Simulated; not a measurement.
# S4N4C4Mn2, r2SCAN: a self-consistent calculation at fixed positions

Program: an electronic-structure code (development build), plane waves with its own PAW datasets. The cell is a known structure type with other elements put in, at an estimated volume. It was generated, and needn't be a real material.

## Input

Lengths are in Å, energies in eV and positions fractional. Keys for the starting density, mixing and convergence are left out.

```yaml
crystal:
  lattice:
    - [4.569757, 3.052523, 0.0]
    - [4.569757, -3.052523, 0.0]
    - [0.107057, 0.0, -7.480098]
  atoms:
    - { symbol: S, position: [0.7378, 0.8571, 0.32446] }
    - { symbol: S, position: [0.1429, 0.2622, 0.17554] }
    - { symbol: S, position: [0.2622, 0.1429, 0.67554] }
    - { symbol: S, position: [0.8571, 0.7378, 0.82446] }
    - { symbol: "N", position: [0.7714, 0.3418, 0.5504] }
    - { symbol: "N", position: [0.6582, 0.2286, 0.9496] }
    - { symbol: "N", position: [0.2286, 0.6582, 0.4496] }
    - { symbol: "N", position: [0.3418, 0.7714, 0.0504] }
    - { symbol: C, position: [0.9764, 0.256, 0.6015] }
    - { symbol: C, position: [0.744, 0.0236, 0.8985] }
    - { symbol: C, position: [0.0236, 0.744, 0.3985] }
    - { symbol: C, position: [0.256, 0.9764, 0.1015] }
    - { symbol: Mn, position: [0.59235, 0.40765, 0.25] }
    - { symbol: Mn, position: [0.40765, 0.59235, 0.75] }
kpoints:
  mp_grid: { grid: [4, 4, 3], shift: [0.5, 0.5, 0.0] }
magnetization:
  spin_polarized: false
scf:
  occupations: { method: fermi_dirac }
  lower_state_search: "off"
hamiltonian:
  pseudopotentials: { kind: paw }
  xc: r2scan
basis:
  ecutwfc: 500
```

## Result

- Free energy: -13965.5084 eV per cell, -997.5363 eV per atom (its zero depends on the PAW datasets)
- Energy extrapolated to zero smearing: -13965.3339 eV per cell
- Valence electrons: 90
- k-points at the start of the run: 16
- Spin: not polarised

Electrons near each atom are the smooth valence density's integral over a sphere (radii in Å: S 1.32, N 1.02, C 1.06, Mn 1.40). The spheres may overlap, only waves up to 11 Å⁻¹ are summed, and the values aren't ionic charges.

| Atom | Electrons |
|---|---|
| S 1 | 5.80 |
| S 2 | 5.80 |
| S 3 | 5.80 |
| S 4 | 5.80 |
| N 5 | 5.49 |
| N 6 | 5.49 |
| N 7 | 5.49 |
| N 8 | 5.49 |
| C 9 | 5.23 |
| C 10 | 5.23 |
| C 11 | 5.23 |
| C 12 | 5.23 |
| Mn 13 | 13.71 |
| Mn 14 | 13.71 |

Long-wave Fourier components of the smooth valence density, as the integral over the cell of the density times exp(-iG·r), in electrons:

| h k l | d, Å | Re | Im |
|---|---|---|---|
| 0 1 0 | 5.077 | -14.1 | 0.00 |
| 1 0 0 | 5.077 | -14.1 | 0.00 |
| 1 1 0 | 4.569 | 25.2 | 0.00 |
| 0 1 1 | 4.216 | 1.41 | 0.00 |
| 1 0 1 | 4.216 | -1.41 | 0.00 |
| 0 1 -1 | 4.185 | 13.6 | 0.00 |
| 1 0 -1 | 4.185 | -13.6 | 0.00 |
| 0 0 2 | 3.740 | -15.3 | 0.00 |
| 1 -1 0 | 3.053 | 2.22 | 0.00 |
| 0 1 2 | 3.023 | 3.92 | 0.00 |
| 1 0 2 | 3.023 | 3.92 | 0.00 |
| 0 1 -2 | 3.000 | 24.8 | 0.00 |
| 1 0 -2 | 3.000 | 24.8 | 0.00 |
| 1 1 2 | 2.915 | -24.9 | 0.00 |

This state isn't known to be the ground state. Spin polarisation was switched off, and a magnetic state may lie much lower.
